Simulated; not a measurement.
# Cs2PdC2, r2SCAN: a self-consistent calculation at fixed positions

Program: an electronic-structure code (development build), plane waves with its own PAW datasets. The cell is disordered. It was generated, and needn't be a real material.

## Input

Lengths are in Å, energies in eV and positions fractional. Keys for the starting density, mixing and convergence are left out.

```yaml
crystal:
  lattice:
    - [6.083775, 0.707369, 0.145029]
    - [0.396787, 5.345534, 0.244316]
    - [1.340198, -0.405943, 4.565522]
  atoms:
    - { symbol: Cs, position: [0.558297, 0.304671, 0.50342] }
    - { symbol: Cs, position: [0.354187, 0.856118, 0.076359] }
    - { symbol: Pd, position: [0.852922, 0.730142, 0.336988] }
    - { symbol: C, position: [0.099799, 0.768668, 0.667994] }
    - { symbol: C, position: [0.846865, 0.12037, 0.907373] }
kpoints:
  mp_grid: { grid: [3, 4, 4], shift: [0.0, 0.5, 0.0] }
magnetization:
  spin_polarized: false
scf:
  occupations: { method: fermi_dirac }
  lower_state_search: "off"
hamiltonian:
  pseudopotentials: { kind: paw }
  xc: r2scan
basis:
  ecutwfc: 500
```

## Result

- Free energy: -18850.8357 eV per cell, -3770.1671 eV per atom (its zero depends on the PAW datasets)
- Energy extrapolated to zero smearing: -18850.8070 eV per cell
- Valence electrons: 44
- k-points at the start of the run: 24
- Spin: not polarised

Electrons near each atom are the smooth valence density's integral over a sphere (radii in Å: Cs 1.40, Pd 1.40, C 1.06). The spheres may overlap, only waves up to 11 Å⁻¹ are summed, and the values aren't ionic charges.

| Atom | Electrons |
|---|---|
| Cs 1 | 6.72 |
| Cs 2 | 6.72 |
| Pd 3 | 17.04 |
| C 4 | 3.11 |
| C 5 | 3.07 |

Long-wave Fourier components of the smooth valence density, as its integral over the cell times exp(-iG·r), in electrons:

| h k l | d, Å | Re | Im |
|---|---|---|---|
| 1 0 0 | 5.737 | 4.68 | 10.8 |
| 0 1 0 | 5.251 | 2.66 | 15.6 |
| 0 0 1 | 4.553 | -7.25 | -10.4 |
| 1 1 0 | 4.340 | -2.86 | 9.08 |
| 1 0 1 | 4.242 | 5.90 | -11.2 |
| 0 1 -1 | 3.586 | -5.51 | -4.63 |
| 1 -1 0 | 3.531 | 3.54 | -12.7 |
| 1 1 1 | 3.430 | 7.20 | 2.07 |
| 0 1 1 | 3.311 | 16.2 | -1.84 |
| 1 -1 1 | 3.183 | -14.0 | 3.48 |
| 1 0 -1 | 3.136 | -9.59 | -3.07 |
| 1 1 -1 | 2.916 | 2.96 | -18.5 |
| 2 0 0 | 2.868 | -1.91 | 11.5 |
| 2 0 1 | 2.843 | 9.23 | 4.00 |

This state isn't known to be the ground state.
